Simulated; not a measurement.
# LiAl, a composed functional: a self-consistent calculation at fixed positions

Program: an electronic-structure code (development build), plane waves with its own PAW datasets. The system is an isolated atom, molecule or cluster in a periodic box.

## Input

Lengths are in Å, energies in eV and positions fractional. Keys for the starting density, mixing and convergence are left out.

```yaml
crystal:
  lattice:
    - [12.26184, 0.0, 0.0]
    - [0.0, 11.991514, 0.0]
    - [0.0, 0.0, 9.49561]
  atoms:
    - { symbol: Li, position: [0.850143, 0.280611, 0.667332] }
    - { symbol: Al, position: [0.068058, 0.311236, 0.648031] }
kpoints:
  mp_grid: { grid: [1, 1, 1], shift: [0.0, 0.0, 0.0] }
magnetization:
  spin_polarized: false
scf:
  occupations: { method: gaussian, width: 0.0175 }
  lower_state_search: "off"
hamiltonian:
  pseudopotentials: { kind: paw }
  xc: { exchange: rpw86, correlation: lda }
basis:
  ecutwfc: 420
```

## Result

- Free energy: -767.5997 eV per cell, -383.7999 eV per atom (its zero depends on the PAW datasets)
- Energy extrapolated to zero smearing: -767.5997 eV per cell
- Valence electrons: 6
- k-points at the start of the run: 1
- Spin: not polarised

Electrons near each atom are the smooth valence density's integral over a sphere (radii in Å: Li 1.40, Al 1.40). The spheres may overlap, only waves up to 11 Å⁻¹ are summed, and the values aren't ionic charges.

| Atom | Electrons |
|---|---|
| Li 1 | 2.40 |
| Al 2 | 1.64 |

Long-wave Fourier components of the smooth valence density, as its integral over the cell times exp(-iG·r), in electrons:

| h k l | d, Å | Re | Im |
|---|---|---|---|
| 1 0 0 | 12.262 | 4.10 | 1.03 |
| 0 1 0 | 11.992 | -1.59 | -5.28 |
| 0 0 1 | 9.496 | -2.90 | 4.41 |
| 1 1 0 | 8.573 | -0.04 | -3.59 |
| 1 -1 0 | 8.573 | -2.20 | 3.63 |
| 1 0 1 | 7.508 | -2.97 | 2.62 |
| 1 0 -1 | 7.508 | -1.04 | -3.41 |
| 0 1 1 | 7.444 | 4.71 | 1.41 |
| 0 1 -1 | 7.444 | -3.13 | 3.72 |
| 1 1 1 | 6.363 | 2.84 | 1.92 |
| 1 1 -1 | 6.363 | -2.60 | 1.55 |
| 1 -1 1 | 6.363 | -1.64 | -3.61 |
| 1 -1 -1 | 6.363 | 3.64 | 0.00 |
| 2 0 0 | 6.131 | 0.46 | 1.09 |

This state isn't known to be the ground state.
